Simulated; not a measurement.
# F6KBi2Fe, PBE +U: a self-consistent calculation at fixed positions

Program: an electronic-structure code (development build), plane waves with its own PAW datasets. The cell is a known structure type with other elements put in, at an estimated volume. It was generated, and needn't be a real material.

## Input

Lengths are in Å, energies in eV and positions fractional. Keys for the starting density, mixing and convergence are left out.

```yaml
crystal:
  lattice:
    - [0.0, 4.51949554, 4.51949554]
    - [4.51949554, 0.0, 4.51949554]
    - [4.51949554, 4.51949554, 0.0]
  atoms:
    - { symbol: F, position: [0.773, 0.227, 0.227] }
    - { symbol: F, position: [0.227, 0.773, 0.227] }
    - { symbol: F, position: [0.227, 0.773, 0.773] }
    - { symbol: F, position: [0.773, 0.227, 0.773] }
    - { symbol: F, position: [0.227, 0.227, 0.773] }
    - { symbol: F, position: [0.773, 0.773, 0.227] }
    - { symbol: K, position: [0.5, 0.5, 0.5] }
    - { symbol: Bi, position: [0.25, 0.25, 0.25] }
    - { symbol: Bi, position: [0.75, 0.75, 0.75] }
    - { symbol: Fe, position: [0.0, 0.0, 0.0] }
kpoints:
  mp_grid: { grid: [4, 4, 4], shift: [0.0, 0.0, 0.0] }
magnetization:
  spin_polarized: false
scf:
  occupations: { method: fermi_dirac }
hamiltonian:
  pseudopotentials: { kind: paw }
  xc: pbe
  hubbard:
    projectors: all-electron-ortho-atomic
    sites: [{ species: Fe, l: d, u_eff: 4.57 }]
basis:
  ecutwfc: 420
```

## Result

- Free energy: -35657.4436 eV per cell, -3565.7444 eV per atom (its zero depends on the PAW datasets)
- Energy extrapolated to zero smearing: -35657.3520 eV per cell
- Valence electrons: 97
- k-points at the start of the run: 8
- Spin: not polarised

Electrons near each atom are the smooth valence density's integral over a sphere (radii in Å: F 0.96, K 1.40, Bi 1.40, Fe 1.40). The spheres may overlap, only waves up to 11 Å⁻¹ are summed, and the values aren't ionic charges.

| Atom | Electrons |
|---|---|
| F 1 | 6.63 |
| F 2 | 6.63 |
| F 3 | 6.63 |
| F 4 | 6.63 |
| F 5 | 6.63 |
| F 6 | 6.63 |
| K 7 | 7.99 |
| Bi 8 | 12.37 |
| Bi 9 | 12.37 |
| Fe 10 | 15.59 |

Eigenvalues of the Hubbard occupation matrices (for one spin):

- Fe 10 3d: 0.12 0.12 0.99 0.99 0.99

Long-wave Fourier components of the smooth valence density, as its integral over the cell times exp(-iG·r), in electrons:

| h k l | d, Å | Re | Im |
|---|---|---|---|
| 0 0 1 | 5.219 | 12.4 | 0.00 |
| 0 1 0 | 5.219 | 12.4 | 0.00 |
| 1 0 0 | 5.219 | 12.4 | 0.00 |
| 1 1 1 | 5.219 | 12.4 | 0.00 |
| 0 1 1 | 4.519 | 12.1 | 0.00 |
| 1 0 1 | 4.519 | 12.1 | 0.00 |
| 1 1 0 | 4.519 | 12.1 | 0.00 |
| 0 1 -1 | 3.196 | 23.2 | 0.00 |
| 1 0 -1 | 3.196 | 23.2 | 0.00 |
| 1 1 2 | 3.196 | 23.2 | 0.00 |
| 1 2 1 | 3.196 | 23.2 | 0.00 |
| 1 -1 0 | 3.196 | 23.2 | 0.00 |
| 2 1 1 | 3.196 | 23.2 | 0.00 |
| 0 1 2 | 2.725 | 4.71 | 0.00 |

This state isn't known to be the ground state.
